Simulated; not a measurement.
# Cs4Sn2As4, PBE0: a self-consistent calculation at fixed positions

Program: an electronic-structure code (development build), plane waves with its own PAW datasets. The cell is strained, with displaced atoms. It was generated, and needn't be a real material.

## Input

Lengths are in Å, energies in eV and positions fractional. Keys for the starting density, mixing and convergence are left out.

```yaml
crystal:
  lattice:
    - [0.010376, -0.046783, 6.930813]
    - [7.156597, -4.003012, 3.502359]
    - [7.039743, 3.801195, -3.480485]
  atoms:
    - { symbol: Cs, position: [0.340423, 0.030184, 0.704441] }
    - { symbol: Cs, position: [0.652468, 0.018739, 0.299189] }
    - { symbol: Cs, position: [0.131102, 0.705321, 0.004578] }
    - { symbol: Cs, position: [0.840743, 0.29817, 0.978099] }
    - { symbol: Sn, position: [0.276653, 0.505864, 0.497869] }
    - { symbol: Sn, position: [0.74064, 0.512319, 0.469589] }
    - { symbol: As, position: [0.307697, 0.773567, 0.413518] }
    - { symbol: As, position: [0.656607, 0.232446, 0.566867] }
    - { symbol: As, position: [0.172749, 0.444694, 0.755643] }
    - { symbol: As, position: [0.823117, 0.557811, 0.23347] }
kpoints:
  mp_grid: { grid: [2, 2, 2], shift: [0, 0, 0] }
magnetization:
  spin_polarized: false
scf:
  occupations: { method: fermi_dirac }
hamiltonian:
  pseudopotentials: { kind: paw }
  xc: pbe0
basis:
  ecutwfc: 420
```

## Result

The hybrid ran on the mesh above. Its free energy and density were then corrected to a 4×3×3 mesh, by adding the change that a PBE run showed between the two meshes.

- Free energy: -54186.8049 eV per cell, -5418.6805 eV per atom (its zero depends on the PAW datasets)
- Valence electrons: 124
- k-points at the start of the run: 8
- Spin: not polarised

Electrons near each atom are the smooth valence density's integral over a sphere (radii in Å: Cs 1.40, Sn 1.40, As 1.40). The spheres may overlap, only waves up to 11 Å⁻¹ are summed, and the values aren't ionic charges.

| Atom | Electrons |
|---|---|
| Cs 1 | 6.70 |
| Cs 2 | 6.69 |
| Cs 3 | 6.70 |
| Cs 4 | 6.70 |
| Sn 5 | 12.46 |
| Sn 6 | 12.39 |
| As 7 | 14.16 |
| As 8 | 14.15 |
| As 9 | 14.07 |
| As 10 | 14.21 |

Long-wave Fourier components of the smooth valence density, as its integral over the cell times exp(-iG·r), in electrons:

| h k l | d, Å | Re | Im |
|---|---|---|---|
| 0 1 1 | 7.096 | 35.7 | 2.22 |
| 0 1 0 | 6.886 | -37.3 | -0.56 |
| 0 0 1 | 6.726 | -37.1 | -3.10 |
| 1 1 0 | 6.234 | 4.46 | 3.38 |
| 1 0 -1 | 6.221 | 0.03 | 1.56 |
| 1 1 -1 | 5.202 | 3.02 | 0.17 |
| 1 0 0 | 5.133 | -1.88 | -0.54 |
| 1 2 0 | 4.238 | 22.2 | 2.52 |
| 1 -1 -1 | 4.192 | 24.2 | -0.65 |
| 1 0 -2 | 4.154 | -20.6 | 0.96 |
| 1 1 1 | 4.127 | -29.6 | -4.85 |
| 0 2 1 | 4.090 | -21.2 | 0.90 |
| 0 1 2 | 3.989 | -22.4 | -2.04 |
| 1 2 1 | 3.912 | 7.62 | -4.16 |

This state isn't known to be the ground state.
